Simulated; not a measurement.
# SrAs4Rh6, a composed functional: a self-consistent calculation at fixed positions

Program: an electronic-structure code (development build), plane waves with its own PAW datasets. The cell is strained, with displaced atoms. It was generated, and needn't be a real material.

## Input

Lengths are in Å, energies in eV and positions fractional. Keys for the starting density, mixing and convergence are left out.

```yaml
crystal:
  lattice:
    - [6.781374, 0.203289, 0.019541]
    - [-3.214634, 5.886558, 0.079805]
    - [0.010355, 0.054813, 3.857495]
  atoms:
    - { symbol: Sr, position: [0.9955, 0.999488, 0.074381] }
    - { symbol: As, position: [0.767759, 0.186067, 0.430482] }
    - { symbol: As, position: [0.381085, 0.204587, 0.51302] }
    - { symbol: As, position: [0.805205, 0.600213, 0.515244] }
    - { symbol: Rh, position: [0.544781, 0.446699, 0.985238] }
    - { symbol: Rh, position: [0.952698, 0.476738, 0.92529] }
    - { symbol: Rh, position: [0.55546, 0.103445, 0.937597] }
    - { symbol: As, position: [0.302575, 0.673669, 0.996712] }
    - { symbol: Rh, position: [0.195955, 0.763849, 0.477425] }
    - { symbol: Rh, position: [0.585388, 0.800938, 0.470636] }
    - { symbol: Rh, position: [0.223873, 0.428446, 0.516694] }
kpoints:
  mp_grid: { grid: [3, 3, 5], shift: [0.5, 0.5, 0.0] }
magnetization:
  spin_polarized: false
scf:
  occupations: { method: fermi_dirac }
  lower_state_search: "off"
hamiltonian:
  pseudopotentials: { kind: paw }
  xc:
    exchange: { pbe: { weight: 1.0, kappa: 1.212, mu: 0.2521 } }
    correlation: lyp
basis:
  ecutwfc: 420
```

## Result

- Free energy: -61650.5882 eV per cell, -5604.5989 eV per atom (its zero depends on the PAW datasets)
- Energy extrapolated to zero smearing: -61650.5086 eV per cell
- Valence electrons: 172
- k-points at the start of the run: 23
- Spin: not polarised

Electrons near each atom are the smooth valence density's integral over a sphere (radii in Å: Sr 1.40, As 1.40, Rh 1.40). The spheres may overlap, only waves up to 11 Å⁻¹ are summed, and the values aren't ionic charges.

| Atom | Electrons |
|---|---|
| Sr 1 | 8.32 |
| As 2 | 14.86 |
| As 3 | 14.98 |
| As 4 | 14.93 |
| Rh 5 | 16.83 |
| Rh 6 | 17.09 |
| Rh 7 | 17.00 |
| As 8 | 15.45 |
| Rh 9 | 17.22 |
| Rh 10 | 16.77 |
| Rh 11 | 17.02 |

Long-wave Fourier components of the smooth valence density, as its integral over the cell times exp(-iG·r), in electrons:

| h k l | d, Å | Re | Im |
|---|---|---|---|
| 1 0 0 | 6.048 | -19.8 | -3.25 |
| 0 1 0 | 5.978 | -24.5 | 1.12 |
| 1 -1 0 | 5.749 | -26.1 | -0.85 |
| 0 0 1 | 3.856 | -18.6 | 3.70 |
| 1 1 0 | 3.527 | -1.49 | 15.2 |
| 2 -1 0 | 3.386 | -1.35 | 1.19 |
| 1 -2 0 | 3.349 | 5.26 | 7.87 |
| 0 1 1 | 3.284 | -1.42 | -16.1 |
| 1 0 1 | 3.279 | -1.17 | 1.99 |
| 1 0 -1 | 3.225 | -4.74 | 5.73 |
| 1 -1 -1 | 3.218 | -15.0 | -0.93 |
| 0 1 -1 | 3.199 | -9.11 | 2.72 |
| 1 -1 1 | 3.187 | -1.54 | -10.7 |
| 2 0 0 | 3.024 | -7.32 | -1.33 |

This state isn't known to be the ground state.
